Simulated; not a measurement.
# Bi2Si2Cl8, a composed functional: a self-consistent calculation at fixed positions

Program: an electronic-structure code (development build), plane waves with its own PAW datasets. The cell is a known structure type with other elements put in, at an estimated volume. It was generated, and needn't be a real material.

## Input

Lengths are in Å, energies in eV and positions fractional. Keys for the starting density, mixing and convergence are left out.

```yaml
crystal:
  lattice:
    - [0.0, 5.801089, 0.0]
    - [6.482941, 0.0, 0.0]
    - [-1.886686, 2.900545, -6.899008]
  atoms:
    - { symbol: Bi, position: [0.7625, 0.75, 0.5] }
    - { symbol: Bi, position: [0.2375, 0.25, 0.5] }
    - { symbol: Si, position: [0.0, 0.0, 0.0] }
    - { symbol: Si, position: [0.5, 0.5, 0.0] }
    - { symbol: Cl, position: [0.996, 0.966, 0.69] }
    - { symbol: Cl, position: [0.186, 0.534, 0.31] }
    - { symbol: Cl, position: [0.004, 0.034, 0.31] }
    - { symbol: Cl, position: [0.814, 0.466, 0.69] }
    - { symbol: Cl, position: [0.354, 0.178, 0.876] }
    - { symbol: Cl, position: [0.73, 0.322, 0.124] }
    - { symbol: Cl, position: [0.646, 0.822, 0.124] }
    - { symbol: Cl, position: [0.27, 0.678, 0.876] }
kpoints:
  mp_grid: { grid: [4, 3, 3], shift: [0.5, 0.5, 0.5] }
magnetization:
  spin_polarized: false
scf:
  occupations: { method: fermi_dirac, width: 0.0165 }
  lower_state_search: "off"
hamiltonian:
  pseudopotentials: { kind: paw }
  xc: { exchange: b88, correlation: lda }
basis:
  ecutwfc: 420
```

## Result

- Free energy: -35195.9720 eV per cell, -2932.9977 eV per atom (its zero depends on the PAW datasets)
- Energy extrapolated to zero smearing: -35195.9677 eV per cell
- Valence electrons: 94
- k-points at the start of the run: 18
- Spin: not polarised

Electrons near each atom are the smooth valence density's integral over a sphere (radii in Å: Bi 1.40, Si 1.40, Cl 1.28). The spheres may overlap, only waves up to 11 Å⁻¹ are summed, and the values aren't ionic charges.

| Atom | Electrons |
|---|---|
| Bi 1 | 12.78 |
| Bi 2 | 12.78 |
| Si 3 | 3.44 |
| Si 4 | 3.44 |
| Cl 5 | 6.38 |
| Cl 6 | 6.38 |
| Cl 7 | 6.38 |
| Cl 8 | 6.38 |
| Cl 9 | 6.35 |
| Cl 10 | 6.35 |
| Cl 11 | 6.35 |
| Cl 12 | 6.35 |

Long-wave Fourier components of the smooth valence density, as its integral over the cell times exp(-iG·r), in electrons:

| h k l | d, Å | Re | Im |
|---|---|---|---|
| 0 0 1 | 6.899 | -11.1 | 0.00 |
| 1 0 0 | 5.348 | 9.16 | 0.00 |
| 1 0 1 | 5.348 | -9.16 | 0.00 |
| 1 1 0 | 4.286 | -9.49 | 0.00 |
| 1 -1 1 | 4.286 | -9.51 | 0.00 |
| 1 -1 0 | 3.873 | 23.1 | 0.00 |
| 1 1 1 | 3.873 | 23.0 | 0.00 |
| 1 0 -1 | 3.604 | -13.9 | 0.00 |
| 1 0 2 | 3.604 | 13.9 | 0.00 |
| 0 0 2 | 3.450 | 8.80 | 0.00 |
| 1 1 -1 | 3.446 | 15.3 | 0.00 |
| 1 -1 2 | 3.446 | 15.3 | 0.00 |
| 0 2 -1 | 3.181 | 4.66 | 0.00 |
| 0 2 0 | 3.127 | -9.92 | 0.00 |

This state isn't known to be the ground state.
